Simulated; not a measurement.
# Os2C2O6, PBE: a self-consistent calculation at fixed positions

Program: an electronic-structure code (development build), plane waves with its own PAW datasets. The cell is a known structure type with other elements put in, then strained and with its atoms displaced. It was generated, and needn't be a real material.

## Input

Lengths are in Å, energies in eV and positions fractional. Keys for the starting density, mixing and convergence are left out.

```yaml
crystal:
  lattice:
    - [4.776134, -0.010499, -0.023499]
    - [-2.397159, 4.134278, 0.04859]
    - [-0.019081, -2.70717, 5.077229]
  atoms:
    - { symbol: Os, position: [0.983899, 0.989514, 0.008445] }
    - { symbol: Os, position: [0.499888, 0.99165, 0.484315] }
    - { symbol: C, position: [0.275863, 0.526474, 0.740259] }
    - { symbol: C, position: [0.773381, 0.542047, 0.272511] }
    - { symbol: O, position: [0.517676, 0.498026, 0.718897] }
    - { symbol: O, position: [0.258872, 0.800893, 0.761751] }
    - { symbol: O, position: [0.992531, 0.242109, 0.749031] }
    - { symbol: O, position: [0.445179, 0.496365, 0.252319] }
    - { symbol: O, position: [0.723143, 0.212571, 0.257654] }
    - { symbol: O, position: [0.048399, 0.773351, 0.244504] }
kpoints:
  mp_grid: { grid: [5, 5, 4], shift: [0.5, 0.0, 0.5] }
magnetization:
  spin_polarized: false
scf:
  occupations: { method: fermi_dirac }
  lower_state_search: "off"
hamiltonian:
  pseudopotentials: { kind: paw }
  xc: pbe
basis:
  ecutwfc: 420
```

## Result

- Free energy: -26663.7713 eV per cell, -2666.3771 eV per atom (its zero depends on the PAW datasets)
- Energy extrapolated to zero smearing: -26663.7626 eV per cell
- Valence electrons: 76
- k-points at the start of the run: 50
- Spin: not polarised

Electrons near each atom are the smooth valence density's integral over a sphere (radii in Å: Os 1.40, C 1.06, O 0.95). The spheres may overlap, only waves up to 11 Å⁻¹ are summed, and the values aren't ionic charges.

| Atom | Electrons |
|---|---|
| Os 1 | 14.72 |
| Os 2 | 14.99 |
| C 3 | 5.80 |
| C 4 | 4.98 |
| O 5 | 6.04 |
| O 6 | 5.92 |
| O 7 | 5.84 |
| O 8 | 5.76 |
| O 9 | 5.83 |
| O 10 | 5.98 |

Long-wave Fourier components of the smooth valence density, as its integral over the cell times exp(-iG·r), in electrons:

| h k l | d, Å | Re | Im |
|---|---|---|---|
| 0 0 1 | 5.101 | -1.40 | -2.01 |
| 1 -1 0 | 4.016 | -0.57 | 1.09 |
| 1 0 0 | 3.985 | -1.13 | -1.28 |
| 0 1 -1 | 3.968 | 1.02 | 2.56 |
| 0 1 0 | 3.661 | 10.5 | 1.95 |
| 1 0 -1 | 3.631 | 11.7 | -0.24 |
| 1 -1 1 | 3.616 | 9.34 | 1.06 |
| 1 -1 -1 | 2.835 | 24.8 | -1.24 |
| 1 0 1 | 2.806 | 26.5 | 0.46 |
| 0 1 -2 | 2.782 | 25.1 | -1.57 |
| 0 0 2 | 2.550 | -11.1 | 0.22 |
| 0 1 1 | 2.480 | 1.62 | -0.60 |
| 1 0 -2 | 2.458 | 0.86 | 3.82 |
| 1 -1 2 | 2.441 | 1.14 | -3.93 |

This state isn't known to be the ground state.
